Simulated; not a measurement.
# Ag2Se2K2, a composed functional: a self-consistent calculation at fixed positions

Program: an electronic-structure code (development build), plane waves with its own PAW datasets. The cell matches entry 1509424 of the Crystallography Open Database, at 0.961 times its volume per atom.

## Input

Lengths are in Å, energies in eV and positions fractional. Keys for the starting density, mixing and convergence are left out.

```yaml
crystal:
  lattice:
    - [4.45992575, 0.0, 0.0]
    - [0.0, 4.45992575, 0.0]
    - [0.0, 0.0, 7.48912311]
  atoms:
    - { symbol: Ag, position: [0.0, 0.0, 0.0] }
    - { symbol: Ag, position: [0.5, 0.5, 0.0] }
    - { symbol: Se, position: [0.0, 0.5, 0.2158] }
    - { symbol: Se, position: [0.5, 0.0, 0.7842] }
    - { symbol: K, position: [0.0, 0.5, 0.6579] }
    - { symbol: K, position: [0.5, 0.0, 0.3421] }
kpoints:
  mp_grid: { grid: [4, 4, 3], shift: [0.0, 0.0, 0.5] }
magnetization:
  spin_polarized: false
scf:
  occupations: { method: fermi_dirac }
  lower_state_search: "off"
hamiltonian:
  pseudopotentials: { kind: paw }
  xc: { exchange: r2scan, correlation: pbe }
basis:
  ecutwfc: 500
```

## Result

- Free energy: -29252.4888 eV per cell, -4875.4148 eV per atom (its zero depends on the PAW datasets)
- Energy extrapolated to zero smearing: -29252.4888 eV per cell
- Valence electrons: 88
- k-points at the start of the run: 12
- Spin: not polarised

Electrons near each atom are the smooth valence density's integral over a sphere (radii in Å: Ag 1.40, Se 1.40, K 1.40). The spheres may overlap, only waves up to 11 Å⁻¹ are summed, and the values aren't ionic charges.

| Atom | Electrons |
|---|---|
| Ag 1 | 18.03 |
| Ag 2 | 18.03 |
| Se 3 | 15.12 |
| Se 4 | 15.12 |
| K 5 | 7.88 |
| K 6 | 7.88 |

Long-wave Fourier components of the smooth valence density, as the integral over the cell of the density times exp(-iG·r), in electrons:

| h k l | d, Å | Re | Im |
|---|---|---|---|
| 0 0 1 | 7.489 | 33.1 | 0.00 |
| 0 1 1 | 3.832 | 0.00 | 14.4 |
| 0 1 -1 | 3.832 | 0.00 | -14.4 |
| 1 0 1 | 3.832 | 0.00 | -14.4 |
| 1 0 -1 | 3.832 | 0.00 | 14.4 |
| 0 0 2 | 3.745 | 1.34 | 0.00 |
| 1 1 0 | 3.154 | -6.90 | 0.00 |
| 1 -1 0 | 3.154 | -6.90 | 0.00 |
| 1 1 1 | 2.906 | 25.7 | 0.00 |
| 1 1 -1 | 2.906 | 25.7 | 0.00 |
| 1 -1 1 | 2.906 | 25.7 | 0.00 |
| 1 -1 -1 | 2.906 | 25.7 | 0.00 |
| 0 1 2 | 2.868 | 0.00 | 17.6 |
| 0 1 -2 | 2.868 | 0.00 | -17.6 |

This state isn't known to be the ground state.
